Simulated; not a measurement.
# Tm2Rh4, r2SCAN: a self-consistent calculation at fixed positions

Program: an electronic-structure code (development build), plane waves with its own PAW datasets. The cell is a known structure type with other elements put in, at an estimated volume. It was generated, and needn't be a real material.

## Input

Lengths are in Å, energies in eV and positions fractional. Keys for the starting density, mixing and convergence are left out.

```yaml
crystal:
  lattice:
    - [0.0, 3.675274, 3.675274]
    - [3.675274, 0.0, 3.675274]
    - [3.675274, 3.675274, 0.0]
  atoms:
    - { symbol: Tm, position: [0.0, 0.0, 0.0] }
    - { symbol: Tm, position: [0.25, 0.25, 0.25] }
    - { symbol: Rh, position: [0.625, 0.625, 0.625] }
    - { symbol: Rh, position: [0.125, 0.625, 0.625] }
    - { symbol: Rh, position: [0.625, 0.625, 0.125] }
    - { symbol: Rh, position: [0.625, 0.125, 0.625] }
kpoints:
  mp_grid: { grid: [4, 4, 4], shift: [0.0, 0.0, 0.0] }
magnetization:
  spin_polarized: false
scf:
  occupations: { method: fermi_dirac }
  lower_state_search: standard
hamiltonian:
  pseudopotentials: { kind: paw }
  xc: r2scan
basis:
  ecutwfc: 500
```

## Result

- Free energy: -51508.7539 eV per cell, -8584.7923 eV per atom (its zero depends on the PAW datasets)
- Energy extrapolated to zero smearing: -51508.3734 eV per cell
- Valence electrons: 114
- k-points at the start of the run: 36 (the crystal's symmetry wasn't imposed)
- Spin: not polarised

Electrons near each atom are the smooth valence density's integral over a sphere (radii in Å: Tm 1.40, Rh 1.40). The spheres may overlap, only waves up to 11 Å⁻¹ are summed, and the values aren't ionic charges.

| Atom | Electrons |
|---|---|
| Tm 1 | 20.99 |
| Tm 2 | 20.99 |
| Rh 3 | 16.56 |
| Rh 4 | 16.56 |
| Rh 5 | 16.56 |
| Rh 6 | 16.56 |

Long-wave Fourier components of the smooth valence density, as its integral over the cell times exp(-iG·r), in electrons:

| h k l | d, Å | Re | Im |
|---|---|---|---|
| 0 0 1 | 4.244 | -0.36 | 0.36 |
| 0 1 0 | 4.244 | -0.36 | 0.36 |
| 1 0 0 | 4.244 | -0.36 | 0.36 |
| 1 1 1 | 4.244 | -0.36 | -0.36 |
| 0 1 -1 | 2.599 | 28.6 | 0.00 |
| 1 0 -1 | 2.599 | 28.6 | 0.00 |
| 1 1 2 | 2.599 | 28.6 | 0.00 |
| 1 2 1 | 2.599 | 28.6 | 0.00 |
| 1 -1 0 | 2.599 | 28.6 | 0.00 |
| 2 1 1 | 2.599 | 28.6 | 0.00 |
| 0 1 2 | 2.216 | 23.7 | 23.7 |
| 0 2 1 | 2.216 | 23.7 | 23.7 |
| 1 0 2 | 2.216 | 23.7 | 23.7 |
| 1 1 -1 | 2.216 | 23.7 | -23.7 |

This state isn't known to be the ground state.
